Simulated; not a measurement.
# Tl2S4In2, r2SCAN: a self-consistent calculation at fixed positions

Program: an electronic-structure code (development build), plane waves with its own PAW datasets. The cell is a known structure type with other elements put in, at an estimated volume, with no exact symmetry. It was generated, and needn't be a real material. It carries a charge of -2 e.

## Input

Lengths are in Å, energies in eV and positions fractional. Keys for the starting density, mixing and convergence are left out.

```yaml
crystal:
  lattice:
    - [3.88652761, -0.00203675, 0.00079699]
    - [-1.94502785, 3.36740887, 0.001756]
    - [0.00311953, 0.00973395, 15.19785969]
  atoms:
    - { symbol: Tl, position: [0.325197, 0.675479, 0.506007] }
    - { symbol: S, position: [0.942412, 0.963404, 0.334162] }
    - { symbol: S, position: [0.96327, 0.96226, 0.668288] }
    - { symbol: S, position: [0.300534, 0.653834, 0.167133] }
    - { symbol: S, position: [0.321188, 0.673369, 0.831563] }
    - { symbol: Tl, position: [0.031145, 0.996284, 0.004132] }
    - { symbol: In, position: [0.70748, 0.352206, 0.255525] }
    - { symbol: In, position: [0.681056, 0.374459, 0.739209] }
kpoints:
  mp_grid: { grid: [5, 5, 2], shift: [0.5, 0.0, 0.0] }
magnetization:
  spin_polarized: false
scf:
  occupations: { method: cold, width: 0.0637 }
  lower_state_search: "off"
hamiltonian:
  pseudopotentials: { kind: paw }
  xc: r2scan
total_charge: -2
basis:
  ecutwfc: 500
```

## Result

- Free energy: -37750.6707 eV per cell, -4718.8338 eV per atom (its zero depends on the PAW datasets)
- Energy extrapolated to zero smearing: -37750.6708 eV per cell
- Valence electrons: 78
- k-points at the start of the run: 26
- Spin: not polarised

Electrons near each atom are the smooth valence density's integral over a sphere (radii in Å: Tl 1.40, S 1.32, In 1.40). The spheres may overlap, only waves up to 11 Å⁻¹ are summed, and the values aren't ionic charges.

| Atom | Electrons |
|---|---|
| Tl 1 | 11.28 |
| S 2 | 5.54 |
| S 3 | 5.61 |
| S 4 | 5.48 |
| S 5 | 5.44 |
| Tl 6 | 11.26 |
| In 7 | 11.68 |
| In 8 | 11.69 |

Long-wave Fourier components of the smooth valence density, as the integral over the cell of the density times exp(-iG·r), in electrons:

| h k l | d, Å | Re | Im |
|---|---|---|---|
| 0 0 1 | 15.198 | -1.32 | 0.20 |
| 0 0 2 | 7.599 | -10.8 | -2.17 |
| 0 0 3 | 5.066 | 3.08 | 0.20 |
| 0 0 4 | 3.800 | 27.5 | -1.00 |
| 1 -1 0 | 3.368 | -2.41 | -4.18 |
| 0 1 0 | 3.366 | -3.54 | 1.55 |
| 1 0 0 | 3.364 | 2.08 | 3.00 |
| 1 -1 -1 | 3.288 | 6.00 | -6.59 |
| 0 1 1 | 3.288 | 5.65 | -4.91 |
| 1 -1 1 | 3.288 | 8.52 | -2.91 |
| 0 1 -1 | 3.286 | 8.08 | -3.16 |
| 1 0 1 | 3.286 | 7.94 | -1.03 |
| 1 0 -1 | 3.284 | 6.16 | 2.51 |
| 0 1 2 | 3.079 | 12.6 | 15.4 |

This state isn't known to be the ground state.
